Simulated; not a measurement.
# Br3Nd, a composed functional: a self-consistent calculation at fixed positions

Program: an electronic-structure code (development build), plane waves with its own PAW datasets. The cell is a known structure type with other elements put in, at an estimated volume. It was generated, and needn't be a real material.

## Input

Lengths are in Å, energies in eV and positions fractional. Keys for the starting density, mixing and convergence are left out.

```yaml
crystal:
  lattice:
    - [0.0, 4.26138, 4.26138]
    - [4.26138, 0.0, 4.26138]
    - [4.26138, 4.26138, 0.0]
  atoms:
    - { symbol: Br, position: [0.5, 0.5, 0.5] }
    - { symbol: Br, position: [0.25, 0.25, 0.25] }
    - { symbol: Br, position: [0.75, 0.75, 0.75] }
    - { symbol: Nd, position: [0.0, 0.0, 0.0] }
kpoints:
  mp_grid: { grid: [4, 4, 4], shift: [0.0, 0.0, 0.0] }
magnetization:
  spin_polarized: false
scf:
  occupations: { method: methfessel_paxton, width: 0.2042 }
  lower_state_search: "off"
hamiltonian:
  pseudopotentials: { kind: paw }
  xc:
    exchange: { pbe: { weight: 1.0, kappa: 0.472, mu: 0.2703 } }
    correlation: { pbe: { weight: 1.0, beta: 0.0363 } }
basis:
  ecutwfc: 420
```

## Result

- Free energy: -15813.7345 eV per cell, -3953.4336 eV per atom (its zero depends on the PAW datasets)
- Energy extrapolated to zero smearing: -15813.7107 eV per cell
- Valence electrons: 35
- k-points at the start of the run: 8
- Spin: not polarised

Electrons near each atom are the smooth valence density's integral over a sphere (radii in Å: Br 1.40, Nd 1.40). The spheres may overlap, only waves up to 11 Å⁻¹ are summed, and the values aren't ionic charges.

| Atom | Electrons |
|---|---|
| Br 1 | 5.91 |
| Br 2 | 5.95 |
| Br 3 | 5.95 |
| Nd 4 | 11.19 |

Long-wave Fourier components of the smooth valence density, as its integral over the cell times exp(-iG·r), in electrons:

| h k l | d, Å | Re | Im |
|---|---|---|---|
| 0 0 1 | 4.921 | 4.59 | 0.00 |
| 0 1 0 | 4.921 | 4.59 | 0.00 |
| 1 0 0 | 4.921 | 4.59 | 0.00 |
| 1 1 1 | 4.921 | 4.59 | 0.00 |
| 0 1 1 | 4.261 | 4.35 | 0.00 |
| 1 0 1 | 4.261 | 4.35 | 0.00 |
| 1 1 0 | 4.261 | 4.35 | 0.00 |
| 0 1 -1 | 3.013 | 15.2 | 0.00 |
| 1 0 -1 | 3.013 | 15.2 | 0.00 |
| 1 1 2 | 3.013 | 15.2 | 0.00 |
| 1 2 1 | 3.013 | 15.2 | 0.00 |
| 1 -1 0 | 3.013 | 15.2 | 0.00 |
| 2 1 1 | 3.013 | 15.2 | 0.00 |
| 0 1 2 | 2.570 | 3.41 | 0.00 |

A later search on this cell and these settings reached a state 14 meV per atom lower, so the state above isn't the ground state.
